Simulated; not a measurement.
# C5H8, PBE: a self-consistent calculation at fixed positions

Program: an electronic-structure code (development build), plane waves with its own PAW datasets. The system is an isolated atom, molecule or cluster in a periodic box.

## Input

Lengths are in Å, energies in eV and positions fractional. Keys for the starting density, mixing and convergence are left out.

```yaml
crystal:
  lattice:
    - [14.202998, 0.0, 0.0]
    - [0.0, 12.934609, 0.0]
    - [0.0, 0.0, 14.006794]
  atoms:
    - { symbol: C, position: [0.543039815, 0.443100583, 0.457338784] }
    - { symbol: C, position: [0.610130324, 0.424216294, 0.373613206] }
    - { symbol: C, position: [0.496472756, 0.457562532, 0.524516409] }
    - { symbol: C, position: [0.428911523, 0.476783931, 0.611907029] }
    - { symbol: C, position: [0.380569306, 0.581516794, 0.599023515] }
    - { symbol: H, position: [0.578731749, 0.355199586, 0.332695645] }
    - { symbol: H, position: [0.676521269, 0.404511794, 0.396341883] }
    - { symbol: H, position: [0.610963701, 0.487873536, 0.328009959] }
    - { symbol: H, position: [0.374979111, 0.417277253, 0.612682996] }
    - { symbol: H, position: [0.469900471, 0.474046175, 0.671990041] }
    - { symbol: H, position: [0.428081958, 0.644800414, 0.619916108] }
    - { symbol: H, position: [0.358805437, 0.595021266, 0.526680521] }
    - { symbol: H, position: [0.323478731, 0.586603686, 0.646371616] }
kpoints:
  mp_grid: { grid: [1, 1, 1], shift: [0.0, 0.0, 0.0] }
magnetization:
  spin_polarized: false
scf:
  occupations: { method: gaussian, width: 0.034 }
  lower_state_search: "off"
hamiltonian:
  pseudopotentials: { kind: paw }
  xc: pbe
basis:
  ecutwfc: 420
```

## Result

- Free energy: -1380.8480 eV per cell, -106.2191 eV per atom (its zero depends on the PAW datasets)
- Energy extrapolated to zero smearing: -1380.8480 eV per cell
- Valence electrons: 28
- k-points at the start of the run: 1
- Spin: not polarised

Electrons near each atom are the smooth valence density's integral over a sphere (radii in Å: C 1.06, H 0.66). The spheres may overlap, only waves up to 11 Å⁻¹ are summed, and the values aren't ionic charges.

| Atom | Electrons |
|---|---|
| C 1 | 4.64 |
| C 2 | 4.64 |
| C 3 | 4.59 |
| C 4 | 4.63 |
| C 5 | 4.68 |
| H 6 | 0.80 |
| H 7 | 0.95 |
| H 8 | 0.93 |
| H 9 | 0.88 |
| H 10 | 0.97 |
| H 11 | 0.87 |
| H 12 | 0.90 |
| H 13 | 0.93 |

Long-wave Fourier components of the smooth valence density, as its integral over the cell times exp(-iG·r), in electrons:

| h k l | d, Å | Re | Im |
|---|---|---|---|
| 1 0 0 | 14.203 | -22.7 | -1.87 |
| 0 0 1 | 14.007 | -21.8 | 2.38 |
| 0 1 0 | 12.935 | -24.5 | -3.04 |
| 1 0 1 | 9.973 | 25.6 | -0.31 |
| 1 0 -1 | 9.973 | 10.2 | 3.73 |
| 1 1 0 | 9.563 | 24.2 | 4.60 |
| 1 -1 0 | 9.563 | 15.8 | -1.37 |
| 0 1 1 | 9.503 | 15.4 | 0.01 |
| 0 1 -1 | 9.503 | 22.9 | 4.58 |
| 1 1 1 | 7.898 | -22.8 | -2.31 |
| 1 1 -1 | 7.898 | -15.0 | -5.23 |
| 1 -1 1 | 7.898 | -21.9 | 3.32 |
| 1 -1 -1 | 7.898 | -3.54 | -1.60 |
| 2 0 0 | 7.101 | 10.8 | 2.38 |

This state isn't known to be the ground state.
